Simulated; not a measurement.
# H8Rh2Zn4, r2SCAN: a self-consistent calculation at fixed positions

Program: an electronic-structure code (development build), plane waves with its own PAW datasets. The cell is a known structure type with other elements put in, at an estimated volume. It was generated, and needn't be a real material.

## Input

Lengths are in Å, energies in eV and positions fractional. Keys for the starting density, mixing and convergence are left out.

```yaml
crystal:
  lattice:
    - [3.278779, 3.236381, 0.0]
    - [3.278779, -3.236381, 0.0]
    - [0.375505, 0.0, -6.653972]
  atoms:
    - { symbol: H, position: [0.272, 0.272, 0.513] }
    - { symbol: H, position: [0.728, 0.728, 0.487] }
    - { symbol: Rh, position: [0.0, 0.0, 0.0] }
    - { symbol: H, position: [0.253, 0.253, 0.881] }
    - { symbol: H, position: [0.747, 0.747, 0.119] }
    - { symbol: H, position: [0.42, 0.42, 0.284] }
    - { symbol: H, position: [0.58, 0.58, 0.716] }
    - { symbol: H, position: [0.223, 0.777, 0.0] }
    - { symbol: H, position: [0.777, 0.223, 0.0] }
    - { symbol: Rh, position: [0.5, 0.5, 0.5] }
    - { symbol: Zn, position: [0.57, 0.02, 0.755] }
    - { symbol: Zn, position: [0.98, 0.43, 0.245] }
    - { symbol: Zn, position: [0.43, 0.98, 0.245] }
    - { symbol: Zn, position: [0.02, 0.57, 0.755] }
kpoints:
  mp_grid: { grid: [4, 4, 3], shift: [0.0, 0.0, 0.0] }
magnetization:
  spin_polarized: false
scf:
  occupations: { method: fermi_dirac }
  lower_state_search: "off"
hamiltonian:
  pseudopotentials: { kind: paw }
  xc: r2scan
total_charge: -2
basis:
  ecutwfc: 500
```

## Result

- Free energy: -26240.1844 eV per cell, -1874.2989 eV per atom (its zero depends on the PAW datasets)
- Energy extrapolated to zero smearing: -26240.1529 eV per cell
- Valence electrons: 92
- k-points at the start of the run: 17
- Spin: not polarised

Electrons near each atom are the smooth valence density's integral over a sphere (radii in Å: H 0.66, Rh 1.40, Zn 1.40). The spheres may overlap, only waves up to 11 Å⁻¹ are summed, and the values aren't ionic charges.

| Atom | Electrons |
|---|---|
| H 1 | 0.80 |
| H 2 | 0.80 |
| Rh 3 | 17.16 |
| H 4 | 0.67 |
| H 5 | 0.67 |
| H 6 | 0.76 |
| H 7 | 0.76 |
| H 8 | 0.84 |
| H 9 | 0.84 |
| Rh 10 | 17.25 |
| Zn 11 | 11.21 |
| Zn 12 | 11.21 |
| Zn 13 | 11.21 |
| Zn 14 | 11.21 |

Long-wave Fourier components of the smooth valence density, as its integral over the cell times exp(-iG·r), in electrons:

| h k l | d, Å | Re | Im |
|---|---|---|---|
| 0 0 1 | 6.654 | 2.25 | 0.00 |
| 0 1 0 | 4.603 | 0.36 | 0.00 |
| 1 0 0 | 4.603 | 0.36 | 0.00 |
| 0 1 1 | 3.858 | 21.2 | 0.00 |
| 1 0 1 | 3.858 | 21.2 | 0.00 |
| 0 1 -1 | 3.717 | 31.1 | 0.00 |
| 1 0 -1 | 3.717 | 31.1 | 0.00 |
| 0 0 2 | 3.327 | -10.5 | 0.00 |
| 1 1 0 | 3.274 | -7.23 | 0.00 |
| 1 -1 0 | 3.236 | -7.61 | 0.00 |
| 1 1 1 | 3.005 | -16.6 | 0.00 |
| 1 -1 1 | 2.910 | -2.77 | 0.00 |
| 1 -1 -1 | 2.910 | -2.77 | 0.00 |
| 1 1 -1 | 2.874 | 17.4 | 0.00 |

This state isn't known to be the ground state.
